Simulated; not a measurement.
# F5AuGa2In2, r2SCAN: a self-consistent calculation at fixed positions

Program: an electronic-structure code (development build), plane waves with its own PAW datasets. The cell is a crystal's, with a point defect. It was generated, and needn't be a real material.

## Input

Lengths are in Å, energies in eV and positions fractional. Keys for the starting density, mixing and convergence are left out.

```yaml
crystal:
  lattice:
    - [1.789866, 3.009265, -0.101757]
    - [-1.748248, 2.985237, -0.041415]
    - [-0.219472, -0.300651, 13.100206]
  atoms:
    - { symbol: F, position: [0.28657, 0.372898, 0.094511] }
    - { symbol: F, position: [0.658025, 0.655219, 0.595047] }
    - { symbol: F, position: [0.351928, 0.320745, 0.416962] }
    - { symbol: Au, position: [0.69151, 0.667379, 0.913411] }
    - { symbol: F, position: [0.007363, 0.965734, 0.255032] }
    - { symbol: F, position: [0.963831, 0.015098, 0.751503] }
    - { symbol: Ga, position: [0.329545, 0.307569, 0.247782] }
    - { symbol: Ga, position: [0.700278, 0.661295, 0.744256] }
    - { symbol: In, position: [0.978449, 0.017531, 0.00228] }
    - { symbol: In, position: [0.021982, 0.979683, 0.493307] }
kpoints:
  mp_grid: { grid: [6, 6, 2], shift: [0.0, 0.5, 0.5] }
magnetization:
  spin_polarized: false
scf:
  occupations: { method: cold, width: 0.0788 }
  lower_state_search: "off"
hamiltonian:
  pseudopotentials: { kind: paw }
  xc: r2scan
total_charge: -2
basis:
  ecutwfc: 500
```

## Result

- Free energy: -35986.2707 eV per cell, -3598.6271 eV per atom (its zero depends on the PAW datasets)
- Energy extrapolated to zero smearing: -35986.2704 eV per cell
- Valence electrons: 108
- k-points at the start of the run: 36
- Spin: not polarised

Electrons near each atom are the smooth valence density's integral over a sphere (radii in Å: F 0.96, Au 1.40, Ga 1.40, In 1.40). The spheres may overlap, only waves up to 11 Å⁻¹ are summed, and the values aren't ionic charges.

| Atom | Electrons |
|---|---|
| F 1 | 6.83 |
| F 2 | 6.81 |
| F 3 | 6.82 |
| Au 4 | 18.90 |
| F 5 | 6.84 |
| F 6 | 6.86 |
| Ga 7 | 12.46 |
| Ga 8 | 13.03 |
| In 9 | 12.45 |
| In 10 | 11.68 |

Long-wave Fourier components of the smooth valence density, as its integral over the cell times exp(-iG·r), in electrons:

| h k l | d, Å | Re | Im |
|---|---|---|---|
| 0 0 1 | 13.084 | 9.46 | 5.45 |
| 0 0 2 | 6.542 | 2.02 | 8.63 |
| 0 0 3 | 4.361 | 0.26 | 7.27 |
| 0 0 4 | 3.271 | 28.1 | 9.18 |
| 1 0 0 | 3.062 | 6.94 | 7.68 |
| 0 1 0 | 3.029 | 2.78 | 5.95 |
| 1 0 -1 | 3.017 | 32.1 | 7.28 |
| 1 1 0 | 2.995 | -0.90 | -3.00 |
| 0 1 1 | 2.954 | -30.3 | 0.52 |
| 1 1 -1 | 2.949 | -31.2 | -1.05 |
| 1 0 1 | 2.947 | -30.7 | 6.11 |
| 0 1 -1 | 2.947 | 23.1 | 7.08 |
| 1 1 1 | 2.890 | 21.3 | -5.58 |
| 1 0 -2 | 2.831 | 11.5 | 2.23 |

This state isn't known to be the ground state.
